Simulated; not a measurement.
# Rh6B2Lu2, r2SCAN: a self-consistent calculation at fixed positions

Program: an electronic-structure code (development build), plane waves with its own PAW datasets. The cell is a slab in vacuum. It was generated, and needn't be a real material.

## Input

Lengths are in Å, energies in eV and positions fractional. Keys for the starting density, mixing and convergence are left out.

```yaml
crystal:
  lattice:
    - [4.008493, 0.0, 0.0]
    - [-0.135339, -4.275786, 0.0]
    - [0.0, 0.0, 19.707412]
  atoms:
    - { symbol: Rh, position: [0.512301, 0.501901, 0.055742] }
    - { symbol: Rh, position: [0.535621, 0.628627, 0.265295] }
    - { symbol: Rh, position: [0.539273, 0.05367, 0.160316] }
    - { symbol: Rh, position: [0.575244, 0.1879, 0.374541] }
    - { symbol: Rh, position: [0.04115, 0.551938, 0.15331] }
    - { symbol: Rh, position: [0.030936, 0.652657, 0.364398] }
    - { symbol: B, position: [0.538639, 0.569782, 0.153943] }
    - { symbol: B, position: [0.580781, 0.635692, 0.363548] }
    - { symbol: Lu, position: [0.019348, 0.057328, 0.048202] }
    - { symbol: Lu, position: [0.031768, 0.123259, 0.271676] }
kpoints:
  mp_grid: { grid: [5, 4, 1], shift: [0.0, 0.5, 0.0] }
magnetization:
  spin_polarized: false
scf:
  occupations: { method: fermi_dirac, width: 0.1086 }
  lower_state_search: "off"
hamiltonian:
  pseudopotentials: { kind: paw }
  xc: r2scan
basis:
  ecutwfc: 500
```

## Result

- Free energy: -68294.4856 eV per cell, -6829.4486 eV per atom (its zero depends on the PAW datasets)
- Energy extrapolated to zero smearing: -68294.3560 eV per cell
- Valence electrons: 158
- k-points at the start of the run: 10
- Spin: not polarised

Electrons near each atom are the smooth valence density's integral over a sphere (radii in Å: Rh 1.40, B 1.15, Lu 1.40). The spheres may overlap, only waves up to 11 Å⁻¹ are summed, and the values aren't ionic charges.

| Atom | Electrons |
|---|---|
| Rh 1 | 16.47 |
| Rh 2 | 16.58 |
| Rh 3 | 16.45 |
| Rh 4 | 16.40 |
| Rh 5 | 16.61 |
| Rh 6 | 16.65 |
| B 7 | 3.57 |
| B 8 | 3.79 |
| Lu 9 | 22.84 |
| Lu 10 | 22.99 |

Long-wave Fourier components of the smooth valence density, as its integral over the cell times exp(-iG·r), in electrons:

| h k l | d, Å | Re | Im |
|---|---|---|---|
| 0 0 1 | 19.707 | 29.8 | -112 |
| 0 0 2 | 9.854 | -23.2 | -12.0 |
| 0 0 3 | 6.569 | 28.2 | -22.5 |
| 0 0 4 | 4.927 | -10.3 | -33.2 |
| 0 1 0 | 4.276 | 4.80 | -10.7 |
| 0 1 1 | 4.179 | -0.28 | -6.40 |
| 0 1 -1 | 4.179 | 10.5 | -2.73 |
| 1 0 0 | 4.006 | 10.9 | 2.27 |
| 0 0 5 | 3.942 | 1.19 | -9.55 |
| 1 0 1 | 3.926 | 7.20 | -10.5 |
| 1 0 -1 | 3.926 | 3.27 | 2.18 |
| 0 1 2 | 3.922 | -0.05 | -4.65 |
| 0 1 -2 | 3.922 | 2.15 | -1.14 |
| 1 0 2 | 3.711 | -4.14 | 0.19 |

This state isn't known to be the ground state.
